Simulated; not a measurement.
# CrIn6K2Na, r2SCAN: a self-consistent calculation at fixed positions

Program: an electronic-structure code (development build), plane waves with its own PAW datasets. The cell is a slab in vacuum. It was generated, and needn't be a real material.

## Input

Lengths are in Å, energies in eV and positions fractional. Keys for the starting density, mixing and convergence are left out.

```yaml
crystal:
  lattice:
    - [7.053288, 0.0, 0.0]
    - [-3.339995, 5.766405, 0.0]
    - [0.0, 0.0, 17.975285]
  atoms:
    - { symbol: Cr, position: [0.329195, 0.671116, 0.275985] }
    - { symbol: In, position: [0.840854, 0.200999, 0.03918] }
    - { symbol: In, position: [0.276859, 0.190756, 0.034451] }
    - { symbol: In, position: [0.468953, 0.541571, 0.199748] }
    - { symbol: In, position: [0.010557, 0.540945, 0.209678] }
    - { symbol: In, position: [0.461443, 0.992598, 0.202278] }
    - { symbol: In, position: [0.822772, 0.742178, 0.037465] }
    - { symbol: K, position: [0.303265, 0.698084, 0.039095] }
    - { symbol: K, position: [0.980564, 0.036907, 0.202043] }
    - { symbol: Na, position: [0.638391, 0.363332, 0.128012] }
kpoints:
  mp_grid: { grid: [3, 3, 1], shift: [0.0, 0.5, 0.0] }
magnetization:
  spin_polarized: true
scf:
  occupations: { method: methfessel_paxton, width: 0.1372 }
hamiltonian:
  pseudopotentials: { kind: paw }
  xc: r2scan
basis:
  ecutwfc: 500
```

## Result

- Free energy: -41618.4925 eV per cell, -4161.8493 eV per atom (its zero depends on the PAW datasets)
- Energy extrapolated to zero smearing: -41618.4959 eV per cell
- Valence electrons: 119
- k-points at the start of the run: 5
- Spin: collinear
- Total spin moment of the cell: about 3.6 μB

Electrons near each atom are the smooth valence density's integral over a sphere (radii in Å: Cr 1.40, In 1.40, K 1.40, Na 1.40). The spheres may overlap, only waves up to 11 Å⁻¹ are summed, and the values aren't ionic charges. The spin moments are the program's own, from other spheres that don't overlap.

| Atom | Electrons | Spin moment, μB |
|---|---|---|
| Cr 1 | 13.84 | 3.06 |
| In 2 | 11.41 | 0.01 |
| In 3 | 11.39 | 0.01 |
| In 4 | 11.84 | 0.01 |
| In 5 | 11.62 | -0.01 |
| In 6 | 11.65 | 0.00 |
| In 7 | 11.40 | -0.01 |
| K 8 | 7.89 | 0.00 |
| K 9 | 7.89 | -0.03 |
| Na 10 | 8.84 | 0.01 |

Long-wave Fourier components of the smooth valence density, as its integral over the cell times exp(-iG·r), in electrons:

| h k l | d, Å | Re | Im |
|---|---|---|---|
| 0 0 1 | 17.975 | 63.3 | -76.1 |
| 0 0 2 | 8.988 | -10.4 | -49.1 |
| 1 0 0 | 6.103 | -7.87 | -7.97 |
| 0 0 3 | 5.992 | -0.51 | 5.29 |
| 1 -1 0 | 5.930 | -6.63 | 7.46 |
| 1 0 1 | 5.779 | -8.06 | 16.8 |
| 1 0 -1 | 5.779 | 12.2 | -4.96 |
| 0 1 0 | 5.766 | -9.92 | 6.37 |
| 1 -1 1 | 5.632 | 13.6 | 6.97 |
| 1 -1 -1 | 5.632 | -2.56 | -15.4 |
| 0 1 1 | 5.491 | 10.9 | 4.23 |
| 0 1 -1 | 5.491 | -9.04 | -19.0 |
| 1 0 2 | 5.049 | 20.6 | 17.4 |
| 1 0 -2 | 5.049 | 5.25 | 11.3 |

This state isn't known to be the ground state.
